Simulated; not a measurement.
# MoF3, PBE +U with spin-orbit coupling: a self-consistent calculation at fixed positions

Program: an electronic-structure code (development build), plane waves with its own PAW datasets. The cell is a known structure type with other elements put in, at an estimated volume. It was generated, and needn't be a real material.

## Input

Lengths are in Å, energies in eV and positions fractional. Keys for the starting density, mixing and convergence are left out.

```yaml
crystal:
  lattice:
    - [3.96752198, 0.0, 0.0]
    - [0.0, 3.96752198, 0.0]
    - [0.0, 0.0, 3.96752198]
  atoms:
    - { symbol: Mo, position: [0.0, 0.0, 0.0] }
    - { symbol: F, position: [0.5, 0.0, 0.0] }
    - { symbol: F, position: [0.0, 0.5, 0.0] }
    - { symbol: F, position: [0.0, 0.0, 0.5] }
kpoints:
  mp_grid: { grid: [5, 5, 5], shift: [0.0, 0.0, 0.0] }
magnetization:
  noncollinear: true
  spin_orbit: true
scf:
  occupations: { method: fermi_dirac }
hamiltonian:
  pseudopotentials: { kind: paw_fr }
  xc: pbe
  hubbard:
    projectors: all-electron-ortho-atomic
    sites: [{ species: Mo, l: d, u_eff: 2.99 }]
basis:
  ecutwfc: 420
```

## Result

- Free energy: -7379.1173 eV per cell, -1844.7793 eV per atom (its zero depends on the PAW datasets)
- Energy extrapolated to zero smearing: -7379.0783 eV per cell
- Valence electrons: 35
- k-points at the start of the run: 10
- Spin: spinor wavefunctions, with every site's spin moment under 0.01 μB

Electrons near each atom are the smooth valence density's integral over a sphere (radii in Å: Mo 1.40, F 0.96). The spheres may overlap, only waves up to 11 Å⁻¹ are summed, and the values aren't ionic charges.

| Atom | Electrons |
|---|---|
| Mo 1 | 13.12 |
| F 2 | 6.79 |
| F 3 | 6.79 |
| F 4 | 6.79 |

Eigenvalues of the Hubbard occupation matrices (spin and orbital together):

- Mo 1 4d: 0.14 0.14 0.22 0.22 0.22 0.22 0.80 0.80 0.80 0.80

Long-wave Fourier components of the smooth valence density, as the integral over the cell of the density times exp(-iG·r), in electrons:

| h k l | d, Å | Re | Im |
|---|---|---|---|
| 0 0 1 | 3.967 | 15.6 | 0.00 |
| 0 1 0 | 3.967 | 15.6 | 0.00 |
| 1 0 0 | 3.967 | 15.6 | 0.00 |
| 0 1 1 | 2.805 | 1.87 | 0.00 |
| 0 1 -1 | 2.805 | 1.87 | 0.00 |
| 1 0 1 | 2.805 | 1.87 | 0.00 |
| 1 0 -1 | 2.805 | 1.87 | 0.00 |
| 1 1 0 | 2.805 | 1.87 | 0.00 |
| 1 -1 0 | 2.805 | 1.87 | 0.00 |
| 1 1 1 | 2.291 | -8.05 | 0.00 |
| 1 1 -1 | 2.291 | -8.05 | 0.00 |
| 1 -1 1 | 2.291 | -8.05 | 0.00 |
| 1 -1 -1 | 2.291 | -8.05 | 0.00 |
| 0 0 2 | 1.984 | 16.2 | 0.00 |

A later search on this cell and these settings reached a lower state, so the state above isn't the ground state.
